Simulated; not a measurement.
# Zr6Ge2O16, r2SCAN: a self-consistent calculation at fixed positions

Program: an electronic-structure code (development build), plane waves with its own PAW datasets. The cell is strained, with displaced atoms. It was generated, and needn't be a real material.

## Input

Lengths are in Å, energies in eV and positions fractional. Keys for the starting density, mixing and convergence are left out.

```yaml
crystal:
  lattice:
    - [-2.249985, 2.572913, 5.1106]
    - [4.889554, -0.000558, 0.186822]
    - [2.248869, 7.652639, -5.079482]
  atoms:
    - { symbol: Zr, position: [0.231696, 0.480976, 0.251458] }
    - { symbol: Zr, position: [0.739641, 0.516152, 0.744252] }
    - { symbol: Zr, position: [0.141594, 0.231335, 0.630455] }
    - { symbol: Zr, position: [0.636181, 0.284542, 0.114834] }
    - { symbol: Zr, position: [0.370981, 0.76483, 0.882559] }
    - { symbol: Zr, position: [0.890142, 0.76863, 0.377079] }
    - { symbol: Ge, position: [0.97768, 0.011832, 0.994126] }
    - { symbol: Ge, position: [0.495341, 0.995608, 0.491552] }
    - { symbol: O, position: [0.104939, 0.537925, 0.42584] }
    - { symbol: O, position: [0.619881, 0.531087, 0.929005] }
    - { symbol: O, position: [0.398556, 0.840325, 0.07104] }
    - { symbol: O, position: [0.875337, 0.85952, 0.570675] }
    - { symbol: O, position: [0.415301, 0.149674, 0.728758] }
    - { symbol: O, position: [0.903669, 0.120224, 0.237203] }
    - { symbol: O, position: [0.084118, 0.468671, 0.764475] }
    - { symbol: O, position: [0.566108, 0.448166, 0.279512] }
    - { symbol: O, position: [0.250679, 0.28861, 0.069261] }
    - { symbol: O, position: [0.739288, 0.292623, 0.566036] }
    - { symbol: O, position: [0.246896, 0.098864, 0.428431] }
    - { symbol: O, position: [0.751695, 0.109355, 0.942458] }
    - { symbol: O, position: [0.011875, 0.885549, 0.852227] }
    - { symbol: O, position: [0.526346, 0.889614, 0.345678] }
    - { symbol: O, position: [0.444104, 0.680315, 0.662332] }
    - { symbol: O, position: [0.954309, 0.679829, 0.132815] }
kpoints:
  mp_grid: { grid: [3, 4, 2], shift: [0.5, 0.5, 0.5] }
magnetization:
  spin_polarized: false
scf:
  occupations: { method: cold, width: 0.0106 }
  lower_state_search: "off"
hamiltonian:
  pseudopotentials: { kind: paw }
  xc: r2scan
basis:
  ecutwfc: 500
```

## Result

- Free energy: -42905.8975 eV per cell, -1787.7457 eV per atom (its zero depends on the PAW datasets)
- Energy extrapolated to zero smearing: -42905.8975 eV per cell
- Valence electrons: 196
- k-points at the start of the run: 12
- Spin: not polarised

Electrons near each atom are the smooth valence density's integral over a sphere (radii in Å: Zr 1.40, Ge 1.40, O 0.95). The spheres may overlap, only waves up to 11 Å⁻¹ are summed, and the values aren't ionic charges.

| Atom | Electrons |
|---|---|
| Zr 1 | 10.16 |
| Zr 2 | 10.16 |
| Zr 3 | 10.41 |
| Zr 4 | 10.36 |
| Zr 5 | 10.42 |
| Zr 6 | 10.55 |
| Ge 7 | 15.49 |
| Ge 8 | 14.83 |
| O 9 | 5.90 |
| O 10 | 5.94 |
| O 11 | 5.86 |
| O 12 | 5.87 |
| O 13 | 5.92 |
| O 14 | 5.90 |
| O 15 | 5.83 |
| O 16 | 5.82 |
| O 17 | 5.77 |
| O 18 | 5.75 |
| O 19 | 5.89 |
| O 20 | 6.01 |
| O 21 | 5.91 |
| O 22 | 5.90 |
| O 23 | 5.77 |
| O 24 | 5.81 |

Long-wave Fourier components of the smooth valence density, as the integral over the cell of the density times exp(-iG·r), in electrons:

| h k l | d, Å | Re | Im |
|---|---|---|---|
| 0 0 1 | 9.149 | 0.87 | 0.09 |
| 1 0 0 | 5.744 | 0.08 | 1.35 |
| 1 0 -1 | 5.185 | 6.31 | 4.54 |
| 1 0 1 | 4.597 | 5.92 | 3.19 |
| 0 0 2 | 4.574 | 8.11 | 2.16 |
| 0 1 0 | 4.549 | 9.01 | -0.51 |
| 0 1 1 | 4.370 | -3.51 | -0.33 |
| 1 -1 -1 | 4.292 | 6.26 | 0.63 |
| 1 -1 0 | 4.252 | 2.92 | 0.04 |
| 1 0 -2 | 3.836 | -0.52 | 3.32 |
| 0 1 -1 | 3.830 | -0.65 | 0.02 |
| 1 -1 -2 | 3.600 | -2.48 | 1.36 |
| 1 -1 1 | 3.531 | 13.7 | 2.83 |
| 0 1 2 | 3.529 | 13.1 | 8.03 |

This state isn't known to be the ground state.
